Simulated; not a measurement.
# HPt3, a composed functional +U: a self-consistent calculation at fixed positions

Program: an electronic-structure code (development build), plane waves with its own PAW datasets. The cell is a known structure type with other elements put in, at an estimated volume. It was generated, and needn't be a real material.

## Input

Lengths are in Å, energies in eV and positions fractional. Keys for the starting density, mixing and convergence are left out.

```yaml
crystal:
  lattice:
    - [3.548552, 0.0, 0.0]
    - [0.0, 3.548552, 0.0]
    - [0.0, 0.0, 3.548552]
  atoms:
    - { symbol: H, position: [0.0, 0.0, 0.0] }
    - { symbol: Pt, position: [0.0, 0.5, 0.5] }
    - { symbol: Pt, position: [0.5, 0.0, 0.5] }
    - { symbol: Pt, position: [0.5, 0.5, 0.0] }
kpoints:
  mp_grid: { grid: [5, 5, 5], shift: [0.5, 0.5, 0.5] }
magnetization:
  spin_polarized: false
scf:
  occupations: { method: gaussian, width: 0.018 }
  lower_state_search: "off"
hamiltonian:
  pseudopotentials: { kind: paw }
  xc: { exchange: rpbe, correlation: pbe }
  hubbard:
    projectors: all-electron-ortho-atomic
    sites: [{ species: Pt, l: d, u_eff: 3.55 }]
basis:
  ecutwfc: 420
```

## Result

- Free energy: -37616.7909 eV per cell, -9404.1977 eV per atom (its zero depends on the PAW datasets)
- Energy extrapolated to zero smearing: -37616.7900 eV per cell
- Valence electrons: 55
- k-points at the start of the run: 10
- Spin: not polarised

Electrons near each atom are the smooth valence density's integral over a sphere (radii in Å: H 0.66, Pt 1.40). The spheres may overlap, only waves up to 11 Å⁻¹ are summed, and the values aren't ionic charges.

| Atom | Electrons |
|---|---|
| H 1 | 0.42 |
| Pt 2 | 17.73 |
| Pt 3 | 17.73 |
| Pt 4 | 17.73 |

Eigenvalues of the Hubbard occupation matrices (for one spin):

- Pt 2 5d: 0.83 0.83 0.90 0.97 0.98
- Pt 3 5d: 0.83 0.83 0.90 0.97 0.98
- Pt 4 5d: 0.83 0.83 0.90 0.97 0.98

Long-wave Fourier components of the smooth valence density, as its integral over the cell times exp(-iG·r), in electrons:

| h k l | d, Å | Re | Im |
|---|---|---|---|
| 0 0 1 | 3.549 | -11.8 | 0.00 |
| 0 1 0 | 3.549 | -11.8 | 0.00 |
| 1 0 0 | 3.549 | -11.8 | 0.00 |
| 0 1 1 | 2.509 | -8.55 | 0.00 |
| 0 1 -1 | 2.509 | -8.55 | 0.00 |
| 1 0 1 | 2.509 | -8.55 | 0.00 |
| 1 0 -1 | 2.509 | -8.55 | 0.00 |
| 1 1 0 | 2.509 | -8.55 | 0.00 |
| 1 -1 0 | 2.509 | -8.55 | 0.00 |
| 1 1 1 | 2.049 | 20.3 | 0.00 |
| 1 1 -1 | 2.049 | 20.3 | 0.00 |
| 1 -1 1 | 2.049 | 20.3 | 0.00 |
| 1 -1 -1 | 2.049 | 20.3 | 0.00 |
| 0 0 2 | 1.774 | 15.5 | 0.00 |

This state isn't known to be the ground state.
